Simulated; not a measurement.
# Te6Ta6Ag, a composed functional: a self-consistent calculation at fixed positions

Program: an electronic-structure code (development build), plane waves with its own PAW datasets. The cell is a known structure type with other elements put in, at an estimated volume. It was generated, and needn't be a real material.

## Input

Lengths are in Å, energies in eV and positions fractional. Keys for the starting density, mixing and convergence are left out.

```yaml
crystal:
  lattice:
    - [0.0, 4.575413, 0.0]
    - [8.706756, -2.287706, 0.0]
    - [4.381768, 0.0, -7.986904]
  atoms:
    - { symbol: Te, position: [0.88622, 0.77244, 0.64195] }
    - { symbol: Te, position: [0.11378, 0.22756, 0.35805] }
    - { symbol: Ta, position: [0.71559, 0.43118, 0.6898] }
    - { symbol: Ta, position: [0.28441, 0.56882, 0.3102] }
    - { symbol: Ag, position: [0.0, 0.0, 0.0] }
    - { symbol: Ta, position: [0.84841, 0.69682, 0.37681] }
    - { symbol: Ta, position: [0.15159, 0.30318, 0.62319] }
    - { symbol: Te, position: [0.81636, 0.63272, 0.09872] }
    - { symbol: Te, position: [0.18364, 0.36728, 0.90128] }
    - { symbol: Te, position: [0.53957, 0.07914, 0.74738] }
    - { symbol: Te, position: [0.46043, 0.92086, 0.25262] }
    - { symbol: Ta, position: [0.68426, 0.36852, 0.4315] }
    - { symbol: Ta, position: [0.31574, 0.63148, 0.5685] }
kpoints:
  mp_grid: { grid: [4, 3, 3], shift: [0.0, 0.0, 0.0] }
magnetization:
  spin_polarized: false
scf:
  occupations: { method: fermi_dirac }
  lower_state_search: "off"
hamiltonian:
  pseudopotentials: { kind: paw }
  xc: { exchange: slater, correlation: pbe }
basis:
  ecutwfc: 420
```

## Result

- Free energy: -105600.9595 eV per cell, -8123.1507 eV per atom (its zero depends on the PAW datasets)
- Energy extrapolated to zero smearing: -105600.7652 eV per cell
- Valence electrons: 193
- k-points at the start of the run: 19
- Spin: not polarised

Electrons near each atom are the smooth valence density's integral over a sphere (radii in Å: Te 1.40, Ta 1.40, Ag 1.40). The spheres may overlap, only waves up to 11 Å⁻¹ are summed, and the values aren't ionic charges.

| Atom | Electrons |
|---|---|
| Te 1 | 14.20 |
| Te 2 | 14.20 |
| Ta 3 | 11.69 |
| Ta 4 | 11.69 |
| Ag 5 | 17.97 |
| Ta 6 | 11.71 |
| Ta 7 | 11.71 |
| Te 8 | 14.19 |
| Te 9 | 14.19 |
| Te 10 | 14.18 |
| Te 11 | 14.18 |
| Ta 12 | 11.72 |
| Ta 13 | 11.72 |

Long-wave Fourier components of the smooth valence density, as its integral over the cell times exp(-iG·r), in electrons:

| h k l | d, Å | Re | Im |
|---|---|---|---|
| 0 0 1 | 7.987 | -23.9 | 0.00 |
| 0 1 1 | 7.656 | 47.5 | 0.00 |
| 0 1 0 | 7.633 | -16.6 | 0.00 |
| 0 1 2 | 4.550 | 19.6 | 0.00 |
| 0 1 -1 | 4.535 | 4.95 | 0.00 |
| 1 0 0 | 4.383 | 19.4 | 0.00 |
| 1 -1 0 | 4.383 | 19.4 | 0.00 |
| 0 2 1 | 4.353 | 22.5 | 0.00 |
| 1 0 1 | 4.088 | 8.07 | 0.00 |
| 1 -1 -1 | 4.088 | 8.07 | 0.00 |
| 0 0 2 | 3.994 | -6.07 | 0.00 |
| 0 2 2 | 3.828 | -11.7 | 0.00 |
| 0 2 0 | 3.817 | -0.28 | 0.00 |
| 1 0 -1 | 3.636 | 16.0 | 0.00 |

This state isn't known to be the ground state.
